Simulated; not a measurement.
# SbAg2Sn3Yb3, PBE: a self-consistent calculation at fixed positions

Program: an electronic-structure code (development build), plane waves with its own PAW datasets. The cell is a crystal's, with a point defect. It was generated, and needn't be a real material.

## Input

Lengths are in Å, energies in eV and positions fractional. Keys for the starting density, mixing and convergence are left out.

```yaml
crystal:
  lattice:
    - [2.44935, 4.253513, 0.004657]
    - [-2.403081, 4.2268, 0.004302]
    - [0.000806, 0.011736, 11.004653]
  atoms:
    - { symbol: Sb, position: [0.349686, 0.325744, 0.182162] }
    - { symbol: Ag, position: [0.341966, 0.351118, 0.842667] }
    - { symbol: Sn, position: [0.291109, 0.392425, 0.498829] }
    - { symbol: Yb, position: [0.038933, 0.968743, 0.326485] }
    - { symbol: Yb, position: [0.957973, 0.029062, 0.686255] }
    - { symbol: Yb, position: [0.023965, 0.963734, 0.004791] }
    - { symbol: Ag, position: [0.647561, 0.696155, 0.494867] }
    - { symbol: Sn, position: [0.68448, 0.713954, 0.140217] }
    - { symbol: Sn, position: [0.627641, 0.694044, 0.863696] }
kpoints:
  mp_grid: { grid: [4, 4, 2], shift: [0.0, 0.0, 0.0] }
magnetization:
  spin_polarized: false
scf:
  occupations: { method: fermi_dirac }
  lower_state_search: "off"
hamiltonian:
  pseudopotentials: { kind: paw }
  xc: pbe
basis:
  ecutwfc: 420
```

## Result

- Free energy: -81126.0786 eV per cell, -9014.0087 eV per atom (its zero depends on the PAW datasets)
- Energy extrapolated to zero smearing: -81125.9358 eV per cell
- Valence electrons: 167
- k-points at the start of the run: 20
- Spin: not polarised

Electrons near each atom are the smooth valence density's integral over a sphere (radii in Å: Sb 1.40, Ag 1.40, Sn 1.40, Yb 1.40). The spheres may overlap, only waves up to 11 Å⁻¹ are summed, and the values aren't ionic charges.

| Atom | Electrons |
|---|---|
| Sb 1 | 13.27 |
| Ag 2 | 18.12 |
| Sn 3 | 12.29 |
| Yb 4 | 22.05 |
| Yb 5 | 21.95 |
| Yb 6 | 22.13 |
| Ag 7 | 18.07 |
| Sn 8 | 12.46 |
| Sn 9 | 12.37 |

Long-wave Fourier components of the smooth valence density, as its integral over the cell times exp(-iG·r), in electrons:

| h k l | d, Å | Re | Im |
|---|---|---|---|
| 0 0 1 | 11.005 | 4.94 | 1.53 |
| 0 0 2 | 5.502 | 3.98 | 8.16 |
| 1 1 0 | 4.240 | 21.8 | 7.78 |
| 1 0 0 | 4.231 | 18.3 | -5.32 |
| 0 1 0 | 4.192 | 23.4 | 10.2 |
| 1 1 1 | 3.959 | -0.88 | 9.77 |
| 1 1 -1 | 3.954 | 5.42 | 3.18 |
| 1 0 1 | 3.951 | -3.88 | -7.72 |
| 1 0 -1 | 3.948 | 4.70 | -1.85 |
| 0 1 1 | 3.918 | 13.4 | -5.49 |
| 0 1 -1 | 3.916 | -3.84 | 1.34 |
| 0 0 3 | 3.668 | -10.9 | -1.37 |
| 1 1 2 | 3.362 | -9.22 | -8.53 |
| 1 0 2 | 3.356 | 5.81 | 1.05 |

This state isn't known to be the ground state.
